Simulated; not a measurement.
# O, a composed functional: a self-consistent calculation at fixed positions

Program: an electronic-structure code (development build), plane waves with its own PAW datasets. The system is an isolated atom, molecule or cluster in a periodic box.

## Input

Lengths are in Å, energies in eV and positions fractional. Keys for the starting density, mixing and convergence are left out.

```yaml
crystal:
  lattice:
    - [10.786678, 0.0, 0.0]
    - [0.0, 11.089795, 0.0]
    - [0.0, 0.0, 11.671196]
  atoms:
    - { symbol: O, position: [0.620211, 0.617272, 0.042443] }
kpoints:
  mp_grid: { grid: [1, 1, 1], shift: [0.0, 0.0, 0.0] }
magnetization:
  spin_polarized: false
scf:
  occupations: { method: fermi_dirac }
  lower_state_search: "off"
hamiltonian:
  pseudopotentials: { kind: paw }
  xc:
    exchange: { pbe: { weight: 1.0, kappa: 0.67, mu: 0.1559 } }
    correlation: pbe
basis:
  ecutwfc: 420
```

## Result

- Free energy: -554.6395 eV per cell, -554.6395 eV per atom (its zero depends on the PAW datasets)
- Energy extrapolated to zero smearing: -554.4485 eV per cell
- Valence electrons: 6
- k-points at the start of the run: 1
- Spin: not polarised

Electrons near each atom are the smooth valence density's integral over a sphere (radii in Å: O 0.95). The spheres may overlap, only waves up to 11 Å⁻¹ are summed, and the values aren't ionic charges.

| Atom | Electrons |
|---|---|
| O 1 | 5.00 |

Long-wave Fourier components of the smooth valence density, as its integral over the cell times exp(-iG·r), in electrons:

| h k l | d, Å | Re | Im |
|---|---|---|---|
| 0 0 1 | 11.671 | 5.64 | -1.54 |
| 0 1 0 | 11.090 | -4.32 | 3.92 |
| 1 0 0 | 10.787 | -4.24 | 3.99 |
| 0 1 1 | 8.039 | -3.05 | 4.79 |
| 0 1 -1 | 8.039 | -5.06 | 2.57 |
| 1 0 1 | 7.922 | -2.96 | 4.84 |
| 1 0 -1 | 7.922 | -5.01 | 2.66 |
| 1 1 0 | 7.732 | 0.44 | -5.64 |
| 1 -1 0 | 7.732 | 5.65 | -0.10 |
| 1 1 1 | 6.446 | -1.03 | -5.42 |
| 1 1 -1 | 6.446 | 1.87 | -5.19 |
| 1 -1 1 | 6.446 | 5.29 | -1.55 |
| 1 -1 -1 | 6.446 | 5.34 | 1.35 |
| 0 0 2 | 5.836 | 4.66 | -2.75 |

This state isn't known to be the ground state.
